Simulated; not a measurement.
# TeK2, a composed functional: a self-consistent calculation at fixed positions

Program: an electronic-structure code (development build), plane waves with its own PAW datasets. The cell matches entry 1532221 of the Crystallography Open Database, at 1.002 times its volume per atom.

## Input

Lengths are in Å, energies in eV and positions fractional. Keys for the starting density, mixing and convergence are left out.

```yaml
crystal:
  lattice:
    - [0.0, 4.11871109, 4.11871109]
    - [4.11871109, 0.0, 4.11871109]
    - [4.11871109, 4.11871109, 0.0]
  atoms:
    - { symbol: Te, position: [0.0, 0.0, 0.0] }
    - { symbol: K, position: [0.25, 0.25, 0.25] }
    - { symbol: K, position: [0.75, 0.75, 0.75] }
kpoints:
  mp_grid: { grid: [4, 4, 4], shift: [0.0, 0.0, 0.0] }
magnetization:
  spin_polarized: false
scf:
  occupations: { method: gaussian, width: 0.0947 }
  lower_state_search: "off"
hamiltonian:
  pseudopotentials: { kind: paw }
  xc: { exchange: { b88: 0.25, rpbe: 0.75 }, correlation: vwn5 }
basis:
  ecutwfc: 420
```

## Result

- Free energy: -10181.1970 eV per cell, -3393.7323 eV per atom (its zero depends on the PAW datasets)
- Energy extrapolated to zero smearing: -10181.1970 eV per cell
- Valence electrons: 34
- k-points at the start of the run: 8
- Spin: not polarised

Electrons near each atom are the smooth valence density's integral over a sphere (radii in Å: Te 1.40, K 1.40). The spheres may overlap, only waves up to 11 Å⁻¹ are summed, and the values aren't ionic charges.

| Atom | Electrons |
|---|---|
| Te 1 | 14.20 |
| K 2 | 7.84 |
| K 3 | 7.84 |

Long-wave Fourier components of the smooth valence density, as its integral over the cell times exp(-iG·r), in electrons:

| h k l | d, Å | Re | Im |
|---|---|---|---|
| 0 0 1 | 4.756 | 13.0 | 0.00 |
| 0 1 0 | 4.756 | 13.0 | 0.00 |
| 1 0 0 | 4.756 | 13.0 | 0.00 |
| 1 1 1 | 4.756 | 13.0 | 0.00 |
| 0 1 1 | 4.119 | -0.69 | 0.00 |
| 1 0 1 | 4.119 | -0.69 | 0.00 |
| 1 1 0 | 4.119 | -0.69 | 0.00 |
| 1 2 1 | 2.912 | 19.0 | 0.00 |
| 2 1 1 | 2.912 | 19.0 | 0.00 |
| 0 1 -1 | 2.912 | 19.0 | 0.00 |
| 1 0 -1 | 2.912 | 19.0 | 0.00 |
| 1 1 2 | 2.912 | 19.0 | 0.00 |
| 1 -1 0 | 2.912 | 19.0 | 0.00 |
| 0 1 2 | 2.484 | 7.67 | 0.00 |

This state isn't known to be the ground state.
